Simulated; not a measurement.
# NC2SeH7, revPBE0: a self-consistent calculation at fixed positions

Program: an electronic-structure code (development build), plane waves with its own PAW datasets. The system is an isolated atom, molecule or cluster in a periodic box.

## Input

Lengths are in Å, energies in eV and positions fractional. Keys for the starting density, mixing and convergence are left out.

```yaml
crystal:
  lattice:
    - [12.954845, 0.0, 0.0]
    - [0.0, 12.743847, 0.0]
    - [0.0, 0.0, 12.647125]
  atoms:
    - { symbol: "N", position: [0.551977434, 0.469885945, 0.396434888] }
    - { symbol: C, position: [0.523990139, 0.508925199, 0.501726597] }
    - { symbol: C, position: [0.424553383, 0.444458882, 0.540530479] }
    - { symbol: Se, position: [0.632087002, 0.509826907, 0.59675518] }
    - { symbol: H, position: [0.566151512, 0.397882943, 0.403866914] }
    - { symbol: H, position: [0.607145674, 0.517024266, 0.376153147] }
    - { symbol: H, position: [0.485953353, 0.599195973, 0.498464971] }
    - { symbol: H, position: [0.367218258, 0.447821152, 0.476787331] }
    - { symbol: H, position: [0.402681958, 0.481681053, 0.608397129] }
    - { symbol: H, position: [0.448851076, 0.373298235, 0.550107995] }
    - { symbol: H, position: [0.632781742, 0.626701765, 0.623846853] }
kpoints:
  mp_grid: { grid: [1, 1, 1], shift: [0, 0, 0] }
magnetization:
  spin_polarized: false
scf:
  occupations: { method: gaussian, width: 0.1115 }
hamiltonian:
  pseudopotentials: { kind: paw }
  xc: revpbe0
basis:
  ecutwfc: 420
```

## Result

- Free energy: -6473.7261 eV per cell, -588.5206 eV per atom (its zero depends on the PAW datasets)
- Valence electrons: 36
- k-points at the start of the run: 1
- Spin: not polarised

Electrons near each atom are the smooth valence density's integral over a sphere (radii in Å: N 1.02, C 1.06, Se 1.40, H 0.66). The spheres may overlap, only waves up to 11 Å⁻¹ are summed, and the values aren't ionic charges.

| Atom | Electrons |
|---|---|
| N 1 | 5.62 |
| C 2 | 4.43 |
| C 3 | 4.77 |
| Se 4 | 15.40 |
| H 5 | 1.13 |
| H 6 | 1.07 |
| H 7 | 0.73 |
| H 8 | 0.87 |
| H 9 | 0.98 |
| H 10 | 1.06 |
| H 11 | 0.67 |

Long-wave Fourier components of the smooth valence density, as its integral over the cell times exp(-iG·r), in electrons:

| h k l | d, Å | Re | Im |
|---|---|---|---|
| 1 0 0 | 12.955 | -28.1 | 11.9 |
| 0 1 0 | 12.744 | -33.8 | -1.43 |
| 0 0 1 | 12.647 | -30.1 | 7.18 |
| 1 1 0 | 9.085 | 24.5 | -10.0 |
| 1 -1 0 | 9.085 | 28.1 | -13.1 |
| 1 0 1 | 9.050 | 19.0 | -13.2 |
| 1 0 -1 | 9.050 | 28.3 | -4.99 |
| 0 1 1 | 8.977 | 27.0 | -5.43 |
| 0 1 -1 | 8.977 | 29.3 | 8.16 |
| 1 1 1 | 7.378 | -15.1 | 10.2 |
| 1 1 -1 | 7.378 | -25.9 | 4.79 |
| 1 -1 1 | 7.378 | -20.0 | 15.3 |
| 1 -1 -1 | 7.378 | -27.3 | 5.24 |
| 2 0 0 | 6.477 | 10.4 | -15.3 |

This state isn't known to be the ground state.
